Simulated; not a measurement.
# CdO2H2, PBE: a self-consistent calculation at fixed positions

Program: an electronic-structure code (development build), plane waves with its own PAW datasets. The cell is a known structure type with other elements put in, at an estimated volume. It was generated, and needn't be a real material.

## Input

Lengths are in Å, energies in eV and positions fractional. Keys for the starting density, mixing and convergence are left out.

```yaml
crystal:
  lattice:
    - [3.343343, 0.0, 0.0]
    - [-1.671671, 2.895422, 0.0]
    - [0.0, 0.0, 5.075551]
  atoms:
    - { symbol: Cd, position: [0.0, 0.0, 0.0] }
    - { symbol: O, position: [0.3333, 0.6667, 0.7813] }
    - { symbol: O, position: [0.6667, 0.3333, 0.2187] }
    - { symbol: H, position: [0.3616, 0.6384, 0.5839] }
    - { symbol: H, position: [0.6384, 0.3616, 0.4161] }
kpoints:
  mp_grid: { grid: [6, 6, 4], shift: [0.0, 0.0, 0.5] }
magnetization:
  spin_polarized: false
scf:
  occupations: { method: fermi_dirac }
  lower_state_search: "off"
hamiltonian:
  pseudopotentials: { kind: paw }
  xc: pbe
basis:
  ecutwfc: 420
```

## Result

- Free energy: -9420.8359 eV per cell, -1884.1672 eV per atom (its zero depends on the PAW datasets)
- Energy extrapolated to zero smearing: -9420.8359 eV per cell
- Valence electrons: 34
- k-points at the start of the run: 42
- Spin: not polarised

Electrons near each atom are the smooth valence density's integral over a sphere (radii in Å: Cd 1.40, O 0.95, H 0.66). The spheres may overlap, only waves up to 11 Å⁻¹ are summed, and the values aren't ionic charges.

| Atom | Electrons |
|---|---|
| Cd 1 | 18.90 |
| O 2 | 5.81 |
| O 3 | 5.81 |
| H 4 | 0.94 |
| H 5 | 0.94 |

Long-wave Fourier components of the smooth valence density, as its integral over the cell times exp(-iG·r), in electrons:

| h k l | d, Å | Re | Im |
|---|---|---|---|
| 0 0 1 | 5.076 | 17.9 | 0.00 |
| 0 1 0 | 2.895 | 8.15 | 0.00 |
| 1 0 0 | 2.895 | 8.15 | 0.00 |
| 1 -1 0 | 2.895 | 8.60 | 0.00 |
| 0 0 2 | 2.538 | 4.81 | 0.00 |
| 0 1 1 | 2.515 | 4.49 | 0.00 |
| 0 1 -1 | 2.515 | 18.6 | 0.00 |
| 1 0 1 | 2.515 | 18.6 | 0.00 |
| 1 0 -1 | 2.515 | 4.49 | 0.00 |
| 1 -1 1 | 2.515 | 4.11 | 0.00 |
| 1 -1 -1 | 2.515 | 18.4 | 0.00 |
| 0 1 2 | 1.909 | 9.82 | 0.00 |
| 0 1 -2 | 1.909 | 12.7 | 0.00 |
| 1 0 2 | 1.909 | 12.7 | 0.00 |

This state isn't known to be the ground state.
